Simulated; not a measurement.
# Rb8Na7S8, PBE: a self-consistent calculation at fixed positions

Program: an electronic-structure code (development build), plane waves with its own PAW datasets. The cell is a crystal's, with a point defect. It was generated, and needn't be a real material.

## Input

Lengths are in Å, energies in eV and positions fractional. Keys for the starting density, mixing and convergence are left out.

```yaml
crystal:
  lattice:
    - [4.581312, 4.642008, -7.258869]
    - [-0.04146, 9.48461, 0.098861]
    - [4.6676, 0.058837, 7.349027]
  atoms:
    - { symbol: Rb, position: [0.174935, 0.165291, 0.814677] }
    - { symbol: Rb, position: [0.178205, 0.652939, 0.831768] }
    - { symbol: Rb, position: [0.672254, 0.417491, 0.332829] }
    - { symbol: Rb, position: [0.682977, 0.917472, 0.330532] }
    - { symbol: Rb, position: [0.07939, 0.461159, 0.437315] }
    - { symbol: Rb, position: [0.089126, 0.950778, 0.43137] }
    - { symbol: Rb, position: [0.571637, 0.204478, 0.924488] }
    - { symbol: Rb, position: [0.586192, 0.694492, 0.928556] }
    - { symbol: Na, position: [0.011059, 0.494395, 0.998973] }
    - { symbol: Na, position: [0.512639, 0.238347, 0.515176] }
    - { symbol: Na, position: [0.493694, 0.753057, 0.493002] }
    - { symbol: Na, position: [0.257528, 0.129763, 0.252737] }
    - { symbol: Na, position: [0.233686, 0.61842, 0.257993] }
    - { symbol: Na, position: [0.744068, 0.373283, 0.750132] }
    - { symbol: Na, position: [0.755967, 0.881986, 0.758218] }
    - { symbol: S, position: [0.404894, 0.057139, 0.608686] }
    - { symbol: S, position: [0.396748, 0.546408, 0.608142] }
    - { symbol: S, position: [0.908941, 0.300447, 0.121143] }
    - { symbol: S, position: [0.902525, 0.806412, 0.104176] }
    - { symbol: S, position: [0.356365, 0.326163, 0.165396] }
    - { symbol: S, position: [0.356219, 0.816015, 0.13362] }
    - { symbol: S, position: [0.846984, 0.083408, 0.651292] }
    - { symbol: S, position: [0.862223, 0.564033, 0.644888] }
kpoints:
  mp_grid: { grid: [3, 3, 3], shift: [0.5, 0.0, 0.0] }
magnetization:
  spin_polarized: false
scf:
  occupations: { method: cold, width: 0.0177 }
  lower_state_search: "off"
hamiltonian:
  pseudopotentials: { kind: paw }
  xc: pbe
basis:
  ecutwfc: 420
```

## Result

- Free energy: -43782.3632 eV per cell, -1903.5810 eV per atom (its zero depends on the PAW datasets)
- Energy extrapolated to zero smearing: -43782.3623 eV per cell
- Valence electrons: 183
- k-points at the start of the run: 14
- Spin: not polarised

Electrons near each atom are the smooth valence density's integral over a sphere (radii in Å: Rb 1.40, Na 1.40, S 1.32). The spheres may overlap, only waves up to 11 Å⁻¹ are summed, and the values aren't ionic charges.

| Atom | Electrons |
|---|---|
| Rb 1 | 7.47 |
| Rb 2 | 7.47 |
| Rb 3 | 7.48 |
| Rb 4 | 7.47 |
| Rb 5 | 7.49 |
| Rb 6 | 7.47 |
| Rb 7 | 7.47 |
| Rb 8 | 7.48 |
| Na 9 | 8.36 |
| Na 10 | 8.44 |
| Na 11 | 8.32 |
| Na 12 | 8.36 |
| Na 13 | 8.39 |
| Na 14 | 8.36 |
| Na 15 | 8.36 |
| S 16 | 5.31 |
| S 17 | 5.30 |
| S 18 | 5.22 |
| S 19 | 5.24 |
| S 20 | 5.31 |
| S 21 | 5.19 |
| S 22 | 5.25 |
| S 23 | 5.28 |

Long-wave Fourier components of the smooth valence density, as its integral over the cell times exp(-iG·r), in electrons:

| h k l | d, Å | Re | Im |
|---|---|---|---|
| 0 1 0 | 8.173 | -9.42 | -1.94 |
| 1 1 0 | 8.036 | -8.86 | 3.70 |
| 0 0 1 | 7.866 | -9.84 | 1.29 |
| 1 0 0 | 7.802 | -7.94 | -0.83 |
| 1 0 -1 | 7.327 | 34.6 | 1.10 |
| 0 1 1 | 6.448 | -6.26 | 2.04 |
| 1 1 -1 | 6.354 | -7.69 | -0.83 |
| 0 1 -1 | 5.115 | -9.62 | 0.91 |
| 1 1 1 | 5.095 | -8.27 | 1.18 |
| 1 -1 -1 | 4.855 | -5.31 | 2.11 |
| 2 1 -1 | 4.758 | -7.94 | 3.88 |
| 1 2 0 | 4.741 | -7.45 | 4.02 |
| 1 0 1 | 4.635 | -7.66 | -0.62 |
| 1 -1 0 | 4.597 | -9.51 | 0.37 |

This state isn't known to be the ground state.
